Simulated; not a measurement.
# Ag2Li4Pb2, PBE: a self-consistent calculation at fixed positions

Program: an electronic-structure code (development build), plane waves with its own PAW datasets. The cell is strained, with displaced atoms. It was generated, and needn't be a real material.

## Input

Lengths are in Å, energies in eV and positions fractional. Keys for the starting density, mixing and convergence are left out.

```yaml
crystal:
  lattice:
    - [-3.358529, 6.707002, 3.29783]
    - [3.344896, -0.001584, 3.287366]
    - [3.334183, 3.336763, 0.009129]
  atoms:
    - { symbol: Ag, position: [0.366177, 0.151238, 0.678038] }
    - { symbol: Ag, position: [0.885182, 0.673433, 0.71053] }
    - { symbol: Li, position: [0.134036, 0.363316, 0.276786] }
    - { symbol: Li, position: [0.642119, 0.856885, 0.252134] }
    - { symbol: Pb, position: [0.006199, 0.037648, 0.953632] }
    - { symbol: Pb, position: [0.495833, 0.47781, 0.964079] }
    - { symbol: Li, position: [0.254302, 0.742493, 0.555635] }
    - { symbol: Li, position: [0.763329, 0.288756, 0.519229] }
kpoints:
  mp_grid: { grid: [3, 5, 5], shift: [0.0, 0.0, 0.0] }
magnetization:
  spin_polarized: false
scf:
  occupations: { method: fermi_dirac }
  lower_state_search: "off"
hamiltonian:
  pseudopotentials: { kind: paw }
  xc: pbe
basis:
  ecutwfc: 420
```

## Result

- Free energy: -39814.4274 eV per cell, -4976.8034 eV per atom (its zero depends on the PAW datasets)
- Energy extrapolated to zero smearing: -39814.4047 eV per cell
- Valence electrons: 78
- k-points at the start of the run: 38
- Spin: not polarised

Electrons near each atom are the smooth valence density's integral over a sphere (radii in Å: Ag 1.40, Li 1.40, Pb 1.40). The spheres may overlap, only waves up to 11 Å⁻¹ are summed, and the values aren't ionic charges.

| Atom | Electrons |
|---|---|
| Ag 1 | 18.15 |
| Ag 2 | 18.11 |
| Li 3 | 2.77 |
| Li 4 | 2.69 |
| Pb 5 | 12.19 |
| Pb 6 | 12.15 |
| Li 7 | 2.75 |
| Li 8 | 2.65 |

Long-wave Fourier components of the smooth valence density, as the integral over the cell of the density times exp(-iG·r), in electrons:

| h k l | d, Å | Re | Im |
|---|---|---|---|
| 1 0 0 | 7.698 | 1.75 | -2.24 |
| 0 1 1 | 4.023 | -2.98 | 0.52 |
| 1 0 1 | 4.017 | 2.27 | 4.46 |
| 0 1 0 | 3.973 | 0.91 | -2.35 |
| 2 0 0 | 3.849 | 14.0 | 25.2 |
| 1 -1 0 | 3.841 | 21.7 | -23.8 |
| 1 1 1 | 3.839 | 17.6 | -18.8 |
| 0 0 1 | 3.825 | 3.51 | 28.9 |
| 2 0 1 | 3.345 | -8.91 | -5.17 |
| 1 -1 -1 | 3.343 | -10.7 | 1.10 |
| 1 1 0 | 3.285 | -10.0 | 4.77 |
| 2 -1 0 | 3.072 | -0.53 | 1.02 |
| 2 1 1 | 3.048 | -4.15 | -8.97 |
| 1 0 -1 | 3.036 | -0.06 | -0.31 |

This state isn't known to be the ground state.
